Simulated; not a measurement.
# Li2BTeO6, PBE: a self-consistent calculation at fixed positions

Program: an electronic-structure code (development build), plane waves with its own PAW datasets. The cell is a known structure type with other elements put in, then strained and with its atoms displaced. It was generated, and needn't be a real material.

## Input

Lengths are in Å, energies in eV and positions fractional. Keys for the starting density, mixing and convergence are left out.

```yaml
crystal:
  lattice:
    - [2.406522, 4.25518, -0.010748]
    - [-2.446516, 4.27827, -0.018444]
    - [0.020692, -2.860603, 4.647881]
  atoms:
    - { symbol: Li, position: [0.241034, 0.359983, 0.892202] }
    - { symbol: Li, position: [0.049063, 0.996919, 0.070216] }
    - { symbol: B, position: [0.489531, 0.533885, 0.571886] }
    - { symbol: Te, position: [0.844727, 0.849354, 0.512685] }
    - { symbol: O, position: [0.839445, 0.663181, 0.70955] }
    - { symbol: O, position: [0.243408, 0.838907, 0.692006] }
    - { symbol: O, position: [0.635805, 0.27431, 0.745932] }
    - { symbol: O, position: [0.108779, 0.461087, 0.276166] }
    - { symbol: O, position: [0.733466, 0.095943, 0.282247] }
    - { symbol: O, position: [0.49593, 0.700015, 0.291034] }
kpoints:
  mp_grid: { grid: [5, 5, 4], shift: [0.5, 0.5, 0.5] }
magnetization:
  spin_polarized: false
scf:
  occupations: { method: fermi_dirac }
  lower_state_search: "off"
hamiltonian:
  pseudopotentials: { kind: paw }
  xc: pbe
basis:
  ecutwfc: 420
```

## Result

- Free energy: -10944.4963 eV per cell, -1094.4496 eV per atom (its zero depends on the PAW datasets)
- Energy extrapolated to zero smearing: -10944.3962 eV per cell
- Valence electrons: 61
- k-points at the start of the run: 50
- Spin: not polarised

Electrons near each atom are the smooth valence density's integral over a sphere (radii in Å: Li 1.40, B 1.15, Te 1.40, O 0.95). The spheres may overlap, only waves up to 11 Å⁻¹ are summed, and the values aren't ionic charges.

| Atom | Electrons |
|---|---|
| Li 1 | 3.03 |
| Li 2 | 3.18 |
| B 3 | 3.40 |
| Te 4 | 16.67 |
| O 5 | 5.94 |
| O 6 | 6.08 |
| O 7 | 5.82 |
| O 8 | 5.69 |
| O 9 | 5.68 |
| O 10 | 5.69 |

Long-wave Fourier components of the smooth valence density, as its integral over the cell times exp(-iG·r), in electrons:

| h k l | d, Å | Re | Im |
|---|---|---|---|
| 0 0 1 | 4.638 | -16.5 | 1.93 |
| 1 1 -1 | 4.087 | 2.72 | -11.6 |
| 0 1 0 | 4.045 | 2.65 | 12.3 |
| 1 0 0 | 4.021 | 4.74 | 11.2 |
| 0 1 -1 | 3.628 | -1.63 | -12.4 |
| 1 1 0 | 3.626 | 1.12 | 12.4 |
| 1 0 -1 | 3.598 | -1.48 | -10.5 |
| 1 1 -2 | 2.705 | -2.05 | 8.49 |
| 0 1 1 | 2.680 | -5.26 | -10.6 |
| 1 0 1 | 2.679 | -3.21 | -8.28 |
| 1 2 -1 | 2.464 | -0.79 | 1.03 |
| 2 1 -1 | 2.444 | 0.42 | 0.60 |
| 1 -1 0 | 2.426 | 3.34 | 2.03 |
| 0 1 -2 | 2.332 | 1.84 | 7.18 |

This state isn't known to be the ground state.
